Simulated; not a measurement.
# Ba2BiYO6, r2SCAN50: a self-consistent calculation at fixed positions

Program: an electronic-structure code (development build), plane waves with its own PAW datasets. The cell matches entry 2002487 of the Crystallography Open Database, at 0.989 times its volume per atom.

## Input

Lengths are in Å, energies in eV and positions fractional. Keys for the starting density, mixing and convergence are left out.

```yaml
crystal:
  lattice:
    - [0.0, 4.268798, 4.268798]
    - [4.268798, 0.0, 4.268798]
    - [4.268798, 4.268798, 0.0]
  atoms:
    - { symbol: Ba, position: [0.25, 0.25, 0.25] }
    - { symbol: Ba, position: [0.75, 0.75, 0.75] }
    - { symbol: Bi, position: [0.0, 0.0, 0.0] }
    - { symbol: "Y", position: [0.5, 0.5, 0.5] }
    - { symbol: O, position: [0.754, 0.246, 0.246] }
    - { symbol: O, position: [0.246, 0.754, 0.246] }
    - { symbol: O, position: [0.246, 0.754, 0.754] }
    - { symbol: O, position: [0.754, 0.246, 0.754] }
    - { symbol: O, position: [0.246, 0.246, 0.754] }
    - { symbol: O, position: [0.754, 0.754, 0.246] }
kpoints:
  mp_grid: { grid: [2, 2, 2], shift: [0, 0, 0] }
magnetization:
  spin_polarized: false
scf:
  occupations: { method: fermi_dirac, width: 0.0366 }
hamiltonian:
  pseudopotentials: { kind: paw }
  xc: r2scan50
basis:
  ecutwfc: 500
```

## Result

The hybrid ran on the mesh above. Its free energy and density were then corrected to a 4×4×4 mesh, by adding the change that an r2SCAN run showed between the two meshes.

- Free energy: -31611.9996 eV per cell, -3161.2000 eV per atom (its zero depends on the PAW datasets)
- Valence electrons: 82
- k-points at the start of the run: 3
- Spin: not polarised

Electrons near each atom are the smooth valence density's integral over a sphere (radii in Å: Ba 1.40, Bi 1.40, Y 1.40, O 0.95). The spheres may overlap, only waves up to 11 Å⁻¹ are summed, and the values aren't ionic charges.

| Atom | Electrons |
|---|---|
| Ba 1 | 7.30 |
| Ba 2 | 7.30 |
| Bi 3 | 13.09 |
| Y 4 | 9.24 |
| O 5 | 5.76 |
| O 6 | 5.76 |
| O 7 | 5.76 |
| O 8 | 5.76 |
| O 9 | 5.76 |
| O 10 | 5.76 |

Long-wave Fourier components of the smooth valence density, as its integral over the cell times exp(-iG·r), in electrons:

| h k l | d, Å | Re | Im |
|---|---|---|---|
| 0 0 1 | 4.929 | 4.12 | 0.00 |
| 0 1 0 | 4.929 | 4.12 | 0.00 |
| 1 0 0 | 4.929 | 4.12 | 0.00 |
| 1 1 1 | 4.929 | 4.12 | 0.00 |
| 0 1 1 | 4.269 | 17.2 | 0.00 |
| 1 0 1 | 4.269 | 17.2 | 0.00 |
| 1 1 0 | 4.269 | 17.2 | 0.00 |
| 0 1 -1 | 3.018 | 10.7 | 0.00 |
| 1 0 -1 | 3.018 | 10.7 | 0.00 |
| 1 1 2 | 3.018 | 10.7 | 0.00 |
| 1 2 1 | 3.018 | 10.7 | 0.00 |
| 1 -1 0 | 3.018 | 10.7 | 0.00 |
| 2 1 1 | 3.018 | 10.7 | 0.00 |
| 0 1 2 | 2.574 | 1.98 | 0.00 |

This state isn't known to be the ground state.
